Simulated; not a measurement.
# Cu2F4, HSE06: a self-consistent calculation at fixed positions

Program: an electronic-structure code (development build), plane waves with its own PAW datasets. The cell is strained, with displaced atoms. It was generated, and needn't be a real material.

## Input

Lengths are in Å, energies in eV and positions fractional. Keys for the starting density, mixing and convergence are left out.

```yaml
crystal:
  lattice:
    - [3.44637, -0.015095, -0.014185]
    - [-0.020843, 4.679821, 0.047717]
    - [0.541228, 0.045488, 4.735093]
  atoms:
    - { symbol: Cu, position: [0.988369, 0.002034, 0.002876], spin: 1.0 }
    - { symbol: Cu, position: [0.474504, 0.52673, 0.509823], spin: 1.0 }
    - { symbol: F, position: [0.945907, 0.313284, 0.278482] }
    - { symbol: F, position: [0.553752, 0.800071, 0.191531] }
    - { symbol: F, position: [0.046731, 0.720183, 0.709073] }
    - { symbol: F, position: [0.476783, 0.212228, 0.787206] }
kpoints:
  mp_grid: { grid: [3, 2, 2], shift: [0, 0, 0] }
magnetization:
  spin_polarized: true
scf:
  occupations: { method: fermi_dirac }
hamiltonian:
  pseudopotentials: { kind: paw }
  xc: hse06
total_charge: -1
basis:
  ecutwfc: 420
```

## Result

The hybrid ran on the mesh above. Its free energy and density were then corrected to a 5×4×4 mesh, by adding the change that a PBE run showed between the two meshes.

- Free energy: -16473.7217 eV per cell, -2745.6203 eV per atom (its zero depends on the PAW datasets)
- Valence electrons: 67
- k-points at the start of the run: 8
- Spin: collinear
- Total spin moment of the cell: about 1.0 μB

Electrons near each atom are the smooth valence density's integral over a sphere (radii in Å: Cu 1.40, F 0.96). The spheres may overlap, only waves up to 11 Å⁻¹ are summed, and the values aren't ionic charges. The spin moments are the program's own, from other spheres that don't overlap.

| Atom | Electrons | Spin moment, μB |
|---|---|---|
| Cu 1 | 18.77 | 0.49 |
| Cu 2 | 18.77 | 0.34 |
| F 3 | 6.76 | 0.04 |
| F 4 | 6.80 | 0.06 |
| F 5 | 6.79 | 0.05 |
| F 6 | 6.78 | 0.04 |

Long-wave Fourier components of the smooth valence density, as its integral over the cell times exp(-iG·r), in electrons:

| h k l | d, Å | Re | Im |
|---|---|---|---|
| 0 0 1 | 4.737 | 1.00 | 0.87 |
| 0 1 0 | 4.679 | -0.02 | 2.79 |
| 1 0 0 | 3.425 | -0.10 | 0.03 |
| 0 1 1 | 3.363 | 31.4 | -2.92 |
| 0 1 -1 | 3.296 | 31.8 | -2.17 |
| 1 0 1 | 2.933 | 29.1 | 2.27 |
| 1 -1 0 | 2.779 | 20.9 | 5.00 |
| 1 1 0 | 2.749 | 23.1 | 1.41 |
| 1 0 -1 | 2.642 | 16.6 | 5.24 |
| 1 1 1 | 2.488 | -19.2 | 2.56 |
| 1 -1 1 | 2.481 | 18.5 | -1.04 |
| 0 0 2 | 2.368 | 9.55 | -3.78 |
| 0 2 0 | 2.340 | 9.44 | -2.33 |
| 1 -1 -1 | 2.320 | -14.3 | -3.02 |

This state isn't known to be the ground state.
